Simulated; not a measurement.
# ReO6Sr2Ca, PBE: a self-consistent calculation at fixed positions

Program: an electronic-structure code (development build), plane waves with its own PAW datasets. The cell is a known structure type with other elements put in, at an estimated volume. It was generated, and needn't be a real material.

## Input

Lengths are in Å, energies in eV and positions fractional. Keys for the starting density, mixing and convergence are left out.

```yaml
crystal:
  lattice:
    - [0.0, 4.059982, 4.059982]
    - [4.059982, 0.0, 4.059982]
    - [4.059982, 4.059982, 0.0]
  atoms:
    - { symbol: Re, position: [0.0, 0.0, 0.0] }
    - { symbol: O, position: [0.767, 0.233, 0.233] }
    - { symbol: O, position: [0.233, 0.767, 0.233] }
    - { symbol: O, position: [0.233, 0.767, 0.767] }
    - { symbol: O, position: [0.767, 0.233, 0.767] }
    - { symbol: O, position: [0.233, 0.233, 0.767] }
    - { symbol: O, position: [0.767, 0.767, 0.233] }
    - { symbol: Sr, position: [0.25, 0.25, 0.25] }
    - { symbol: Sr, position: [0.75, 0.75, 0.75] }
    - { symbol: Ca, position: [0.5, 0.5, 0.5] }
kpoints:
  mp_grid: { grid: [4, 4, 4], shift: [0.0, 0.0, 0.0] }
magnetization:
  spin_polarized: false
scf:
  occupations: { method: fermi_dirac, width: 0.117 }
  lower_state_search: "off"
hamiltonian:
  pseudopotentials: { kind: paw }
  xc: pbe
basis:
  ecutwfc: 420
```

## Result

- Free energy: -23187.7275 eV per cell, -2318.7727 eV per atom (its zero depends on the PAW datasets)
- Energy extrapolated to zero smearing: -23187.6447 eV per cell
- Valence electrons: 81
- k-points at the start of the run: 8
- Spin: not polarised

Electrons near each atom are the smooth valence density's integral over a sphere (radii in Å: Re 1.40, O 0.95, Sr 1.40, Ca 1.40). The spheres may overlap, only waves up to 11 Å⁻¹ are summed, and the values aren't ionic charges.

| Atom | Electrons |
|---|---|
| Re 1 | 15.02 |
| O 2 | 5.76 |
| O 3 | 5.76 |
| O 4 | 5.76 |
| O 5 | 5.76 |
| O 6 | 5.76 |
| O 7 | 5.76 |
| Sr 8 | 7.98 |
| Sr 9 | 7.98 |
| Ca 10 | 9.15 |

Long-wave Fourier components of the smooth valence density, as its integral over the cell times exp(-iG·r), in electrons:

| h k l | d, Å | Re | Im |
|---|---|---|---|
| 0 0 1 | 4.688 | 7.00 | 0.00 |
| 0 1 0 | 4.688 | 7.00 | 0.00 |
| 1 0 0 | 4.688 | 7.00 | 0.00 |
| 1 1 1 | 4.688 | 7.00 | 0.00 |
| 0 1 1 | 4.060 | 15.7 | 0.00 |
| 1 0 1 | 4.060 | 15.7 | 0.00 |
| 1 1 0 | 4.060 | 15.7 | 0.00 |
| 0 1 -1 | 2.871 | 13.5 | 0.00 |
| 1 0 -1 | 2.871 | 13.5 | 0.00 |
| 1 1 2 | 2.871 | 13.5 | 0.00 |
| 1 2 1 | 2.871 | 13.5 | 0.00 |
| 1 -1 0 | 2.871 | 13.5 | 0.00 |
| 2 1 1 | 2.871 | 13.5 | 0.00 |
| 0 1 2 | 2.448 | 0.78 | 0.00 |

This state isn't known to be the ground state.
